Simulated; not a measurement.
# Ag4Na2, a composed functional: a self-consistent calculation at fixed positions

Program: an electronic-structure code (development build), plane waves with its own PAW datasets. The cell matches entry 1509675 of the Crystallography Open Database, at 1.024 times its volume per atom.

## Input

Lengths are in Å, energies in eV and positions fractional. Keys for the starting density, mixing and convergence are left out.

```yaml
crystal:
  lattice:
    - [0.0, 3.992377, 3.992377]
    - [3.992377, 0.0, 3.992377]
    - [3.992377, 3.992377, 0.0]
  atoms:
    - { symbol: Ag, position: [0.625, 0.625, 0.625] }
    - { symbol: Ag, position: [0.125, 0.625, 0.625] }
    - { symbol: Ag, position: [0.625, 0.625, 0.125] }
    - { symbol: Ag, position: [0.625, 0.125, 0.625] }
    - { symbol: Na, position: [0.0, 0.0, 0.0] }
    - { symbol: Na, position: [0.25, 0.25, 0.25] }
kpoints:
  mp_grid: { grid: [4, 4, 4], shift: [0.0, 0.0, 0.0] }
magnetization:
  spin_polarized: false
scf:
  occupations: { method: gaussian, width: 0.0554 }
  lower_state_search: "off"
hamiltonian:
  pseudopotentials: { kind: paw }
  xc: { exchange: r2scan, correlation: pbesol }
basis:
  ecutwfc: 500
```

## Result

- Free energy: -33431.1774 eV per cell, -5571.8629 eV per atom (its zero depends on the PAW datasets)
- Energy extrapolated to zero smearing: -33431.1698 eV per cell
- Valence electrons: 94
- k-points at the start of the run: 8
- Spin: not polarised

Electrons near each atom are the smooth valence density's integral over a sphere (radii in Å: Ag 1.40, Na 1.40). The spheres may overlap, only waves up to 11 Å⁻¹ are summed, and the values aren't ionic charges.

| Atom | Electrons |
|---|---|
| Ag 1 | 18.10 |
| Ag 2 | 18.10 |
| Ag 3 | 18.10 |
| Ag 4 | 18.10 |
| Na 5 | 8.26 |
| Na 6 | 8.26 |

Long-wave Fourier components of the smooth valence density, as its integral over the cell times exp(-iG·r), in electrons:

| h k l | d, Å | Re | Im |
|---|---|---|---|
| 0 0 1 | 4.610 | -14.7 | 14.7 |
| 0 1 0 | 4.610 | -14.7 | 14.7 |
| 1 0 0 | 4.610 | -14.7 | 14.7 |
| 1 1 1 | 4.610 | -14.7 | -14.7 |
| 0 1 -1 | 2.823 | 13.0 | 0.00 |
| 1 0 -1 | 2.823 | 13.0 | 0.00 |
| 1 1 2 | 2.823 | 13.0 | 0.00 |
| 1 2 1 | 2.823 | 13.0 | 0.00 |
| 1 -1 0 | 2.823 | 13.0 | 0.00 |
| 2 1 1 | 2.823 | 13.0 | 0.00 |
| 0 1 2 | 2.408 | 20.8 | 20.8 |
| 0 2 1 | 2.408 | 20.8 | 20.8 |
| 1 0 2 | 2.408 | 20.8 | 20.8 |
| 1 1 -1 | 2.408 | 20.8 | -20.8 |

This state isn't known to be the ground state.
